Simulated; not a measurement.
# Hf2Cd4, r2SCAN with spin-orbit coupling: a self-consistent calculation at fixed positions

Program: an electronic-structure code (development build), plane waves with its own PAW datasets. The cell is a known structure type with other elements put in, at an estimated volume. It was generated, and needn't be a real material.

## Input

Lengths are in Å, energies in eV and positions fractional. Keys for the starting density, mixing and convergence are left out.

```yaml
crystal:
  lattice:
    - [0.0, 4.063929, 4.063929]
    - [4.063929, 0.0, 4.063929]
    - [4.063929, 4.063929, 0.0]
  atoms:
    - { symbol: Hf, position: [0.0, 0.0, 0.0] }
    - { symbol: Hf, position: [0.25, 0.25, 0.25] }
    - { symbol: Cd, position: [0.625, 0.625, 0.625] }
    - { symbol: Cd, position: [0.125, 0.625, 0.625] }
    - { symbol: Cd, position: [0.625, 0.625, 0.125] }
    - { symbol: Cd, position: [0.625, 0.125, 0.625] }
kpoints:
  mp_grid: { grid: [4, 4, 4], shift: [0.0, 0.0, 0.0] }
magnetization:
  noncollinear: true
  spin_orbit: true
scf:
  occupations: { method: cold, width: 0.2221 }
hamiltonian:
  pseudopotentials: { kind: paw_fr }
  xc: r2scan
basis:
  ecutwfc: 500
```

## Result

- Free energy: -64454.7383 eV per cell, -10742.4564 eV per atom (its zero depends on the PAW datasets)
- Energy extrapolated to zero smearing: -64454.7443 eV per cell
- Valence electrons: 132
- k-points at the start of the run: 8
- Spin: spinor wavefunctions, with every site's spin moment under 0.01 μB

Electrons near each atom are the smooth valence density's integral over a sphere (radii in Å: Hf 1.40, Cd 1.40). The spheres may overlap, only waves up to 11 Å⁻¹ are summed, and the values aren't ionic charges.

| Atom | Electrons |
|---|---|
| Hf 1 | 23.60 |
| Hf 2 | 23.60 |
| Cd 3 | 18.86 |
| Cd 4 | 18.86 |
| Cd 5 | 18.86 |
| Cd 6 | 18.86 |

Long-wave Fourier components of the smooth valence density, as its integral over the cell times exp(-iG·r), in electrons:

| h k l | d, Å | Re | Im |
|---|---|---|---|
| 0 0 1 | 4.693 | -2.13 | 2.13 |
| 0 1 0 | 4.693 | -2.13 | 2.13 |
| 1 0 0 | 4.693 | -2.13 | 2.13 |
| 1 1 1 | 4.693 | -2.13 | -2.13 |
| 0 1 -1 | 2.874 | 33.4 | 0.00 |
| 1 0 -1 | 2.874 | 33.4 | 0.00 |
| 1 1 2 | 2.874 | 33.4 | 0.00 |
| 1 2 1 | 2.874 | 33.4 | 0.00 |
| 1 -1 0 | 2.874 | 33.4 | 0.00 |
| 2 1 1 | 2.874 | 33.4 | 0.00 |
| 0 1 2 | 2.451 | 31.0 | 31.0 |
| 0 2 1 | 2.451 | 31.0 | 31.0 |
| 1 0 2 | 2.451 | 31.0 | 31.0 |
| 1 1 -1 | 2.451 | 31.0 | -31.0 |

A later search on this cell and these settings reached a state 32 meV per atom lower, so the state above isn't the ground state.
